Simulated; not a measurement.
# Mn2Li4O6, a composed functional: a self-consistent calculation at fixed positions

Program: an electronic-structure code (development build), plane waves with its own PAW datasets. The cell matches entry 1008373 of the Crystallography Open Database, at 0.973 times its volume per atom.

## Input

Lengths are in Å, energies in eV and positions fractional. Keys for the starting density, mixing and convergence are left out.

```yaml
crystal:
  lattice:
    - [2.446326, 4.22768, 0.0]
    - [2.446326, -4.22768, 0.0]
    - [1.660687, 0.0, -4.700058]
  atoms:
    - { symbol: Mn, position: [0.16708, 0.83292, 0.0] }
    - { symbol: Mn, position: [0.83292, 0.16708, 0.0] }
    - { symbol: Li, position: [0.5, 0.5, 0.0] }
    - { symbol: Li, position: [0.0, 0.0, 0.5] }
    - { symbol: Li, position: [0.6606, 0.3394, 0.5] }
    - { symbol: Li, position: [0.3394, 0.6606, 0.5] }
    - { symbol: O, position: [0.2189, 0.2189, 0.7727] }
    - { symbol: O, position: [0.7811, 0.7811, 0.2273] }
    - { symbol: O, position: [0.57519, 0.93281, 0.7767] }
    - { symbol: O, position: [0.06719, 0.42481, 0.2233] }
    - { symbol: O, position: [0.42481, 0.06719, 0.2233] }
    - { symbol: O, position: [0.93281, 0.57519, 0.7767] }
kpoints:
  mp_grid: { grid: [5, 5, 4], shift: [0.5, 0.5, 0.5] }
magnetization:
  spin_polarized: false
scf:
  occupations: { method: fermi_dirac }
  lower_state_search: "off"
hamiltonian:
  pseudopotentials: { kind: paw }
  xc: { exchange: r2scan, correlation: pbe }
basis:
  ecutwfc: 500
```

## Result

- Free energy: -12046.6808 eV per cell, -1003.8901 eV per atom (its zero depends on the PAW datasets)
- Energy extrapolated to zero smearing: -12046.5103 eV per cell
- Valence electrons: 78
- k-points at the start of the run: 30
- Spin: not polarised

Electrons near each atom are the smooth valence density's integral over a sphere (radii in Å: Mn 1.40, Li 1.40, O 0.95). The spheres may overlap, only waves up to 11 Å⁻¹ are summed, and the values aren't ionic charges.

| Atom | Electrons |
|---|---|
| Mn 1 | 16.08 |
| Mn 2 | 16.08 |
| Li 3 | 3.79 |
| Li 4 | 3.54 |
| Li 5 | 3.51 |
| Li 6 | 3.51 |
| O 7 | 5.79 |
| O 8 | 5.79 |
| O 9 | 5.78 |
| O 10 | 5.78 |
| O 11 | 5.78 |
| O 12 | 5.78 |

Long-wave Fourier components of the smooth valence density, as its integral over the cell times exp(-iG·r), in electrons:

| h k l | d, Å | Re | Im |
|---|---|---|---|
| 0 0 1 | 4.700 | 25.5 | 0.00 |
| 1 -1 0 | 4.228 | -12.3 | 0.00 |
| 0 1 0 | 4.050 | 11.7 | 0.00 |
| 1 0 0 | 4.050 | 11.7 | 0.00 |
| 0 1 1 | 3.639 | 10.8 | 0.00 |
| 1 0 1 | 3.639 | 10.8 | 0.00 |
| 1 -1 1 | 3.143 | -9.51 | 0.00 |
| 1 -1 -1 | 3.143 | -9.51 | 0.00 |
| 0 1 -1 | 2.702 | 7.07 | 0.00 |
| 1 0 -1 | 2.702 | 7.07 | 0.00 |
| 1 1 1 | 2.413 | 12.9 | 0.00 |
| 1 -2 0 | 2.405 | -13.2 | 0.00 |
| 2 -1 0 | 2.405 | -13.2 | 0.00 |
| 0 1 2 | 2.353 | 5.20 | 0.00 |

This state isn't known to be the ground state.
